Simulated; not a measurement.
# MnAgF3, PBE +U: a self-consistent calculation at fixed positions

Program: an electronic-structure code (development build), plane waves with its own PAW datasets. The cell is a known structure type with other elements put in, then strained and with its atoms displaced. It was generated, and needn't be a real material.

## Input

Lengths are in Å, energies in eV and positions fractional. Keys for the starting density, mixing and convergence are left out.

```yaml
crystal:
  lattice:
    - [3.895804, 0.008591, 0.042259]
    - [0.008591, 3.862712, -0.005074]
    - [0.042259, -0.005074, 3.907857]
  atoms:
    - { symbol: Mn, position: [0.503168, 0.505526, 0.487196] }
    - { symbol: Ag, position: [0.00378, 0.001742, 0.010512] }
    - { symbol: F, position: [0.493388, 0.478617, 0.997819] }
    - { symbol: F, position: [0.996127, 0.48509, 0.498938] }
    - { symbol: F, position: [0.49326, 0.009421, 0.512201] }
kpoints:
  mp_grid: { grid: [5, 5, 5], shift: [0.0, 0.5, 0.0] }
magnetization:
  spin_polarized: true
scf:
  occupations: { method: methfessel_paxton, width: 0.0194 }
hamiltonian:
  pseudopotentials: { kind: paw }
  xc: pbe
  hubbard:
    projectors: all-electron-ortho-atomic
    sites: [{ species: Mn, l: d, u_eff: 5.65 }]
basis:
  ecutwfc: 420
```

## Result

- Free energy: -13912.8250 eV per cell, -2782.5650 eV per atom (its zero depends on the PAW datasets)
- Energy extrapolated to zero smearing: -13912.8250 eV per cell
- Valence electrons: 55
- k-points at the start of the run: 63
- Spin: collinear
- Total spin moment of the cell: about 5.0 μB

Electrons near each atom are the smooth valence density's integral over a sphere (radii in Å: Mn 1.40, Ag 1.40, F 0.96). The spheres may overlap, only waves up to 11 Å⁻¹ are summed, and the values aren't ionic charges. The spin moments are the program's own, from other spheres that don't overlap.

| Atom | Electrons | Spin moment, μB |
|---|---|---|
| Mn 1 | 15.16 | 3.98 |
| Ag 2 | 17.75 | 0.02 |
| F 3 | 6.78 | 0.07 |
| F 4 | 6.78 | 0.06 |
| F 5 | 6.79 | 0.05 |

Eigenvalues of the Hubbard occupation matrices (spin up; spin down):

- Mn 1 3d: 0.95 0.99 1.00 1.00 1.00; 0.03 0.03 0.03 0.09 0.09

Long-wave Fourier components of the smooth valence density, as its integral over the cell times exp(-iG·r), in electrons:

| h k l | d, Å | Re | Im |
|---|---|---|---|
| 0 0 1 | 3.907 | -3.07 | -1.40 |
| 1 0 0 | 3.895 | -3.09 | -0.48 |
| 0 1 0 | 3.863 | -3.03 | -1.50 |
| 1 0 1 | 2.789 | 16.6 | -1.12 |
| 0 1 -1 | 2.751 | 16.4 | -0.74 |
| 1 1 0 | 2.749 | 16.4 | -0.56 |
| 0 1 1 | 2.743 | 16.5 | -0.01 |
| 1 -1 0 | 2.737 | 16.4 | -0.66 |
| 1 0 -1 | 2.729 | 16.3 | -0.10 |
| 1 1 1 | 2.263 | 14.7 | -0.22 |
| 1 -1 1 | 2.260 | 14.9 | -2.12 |
| 1 1 -1 | 2.234 | 14.7 | 2.94 |
| 1 -1 -1 | 2.224 | 14.5 | 1.05 |
| 0 0 2 | 1.954 | 27.2 | -0.32 |

This state isn't known to be the ground state.
